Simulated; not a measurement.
# CCd3, PBE: a self-consistent calculation at fixed positions

Program: an electronic-structure code (development build), plane waves with its own PAW datasets. The cell is a crystal's, with a point defect. It was generated, and needn't be a real material.

## Input

Lengths are in Å, energies in eV and positions fractional. Keys for the starting density, mixing and convergence are left out.

```yaml
crystal:
  lattice:
    - [4.501224, 0.010808, -0.020198]
    - [0.010808, 4.473296, -0.042014]
    - [-0.020198, -0.042014, 4.670812]
  atoms:
    - { symbol: C, position: [0.031767, 0.00239, 0.962725] }
    - { symbol: Cd, position: [0.976823, 0.462875, 0.529824] }
    - { symbol: Cd, position: [0.466115, 0.998128, 0.506884] }
    - { symbol: Cd, position: [0.511719, 0.494533, 0.940588] }
kpoints:
  mp_grid: { grid: [4, 4, 4], shift: [0.0, 0.5, 0.5] }
magnetization:
  spin_polarized: false
scf:
  occupations: { method: fermi_dirac }
  lower_state_search: "off"
hamiltonian:
  pseudopotentials: { kind: paw }
  xc: pbe
basis:
  ecutwfc: 420
```

## Result

- Free energy: -25008.6467 eV per cell, -6252.1617 eV per atom (its zero depends on the PAW datasets)
- Energy extrapolated to zero smearing: -25008.6162 eV per cell
- Valence electrons: 64
- k-points at the start of the run: 32
- Spin: not polarised

Electrons near each atom are the smooth valence density's integral over a sphere (radii in Å: C 1.06, Cd 1.40). The spheres may overlap, only waves up to 11 Å⁻¹ are summed, and the values aren't ionic charges.

| Atom | Electrons |
|---|---|
| C 1 | 3.02 |
| Cd 2 | 18.60 |
| Cd 3 | 18.59 |
| Cd 4 | 18.58 |

Long-wave Fourier components of the smooth valence density, as its integral over the cell times exp(-iG·r), in electrons:

| h k l | d, Å | Re | Im |
|---|---|---|---|
| 0 0 1 | 4.670 | -14.3 | 10.7 |
| 1 0 0 | 4.501 | -13.1 | -0.49 |
| 0 1 0 | 4.473 | -12.8 | -4.21 |
| 0 1 -1 | 3.260 | -12.2 | 9.15 |
| 1 0 -1 | 3.255 | -10.2 | 4.07 |
| 1 0 1 | 3.227 | -11.2 | -1.14 |
| 0 1 1 | 3.201 | -10.5 | -3.96 |
| 1 1 0 | 3.180 | -10.3 | -9.32 |
| 1 -1 0 | 3.165 | -11.3 | -3.51 |
| 1 1 -1 | 2.652 | 35.0 | 4.14 |
| 1 -1 1 | 2.628 | 37.3 | 1.90 |
| 1 -1 -1 | 2.612 | 36.1 | -2.18 |
| 1 1 1 | 2.605 | 36.9 | 8.50 |
| 0 0 2 | 2.335 | 30.4 | 3.11 |

This state isn't known to be the ground state.
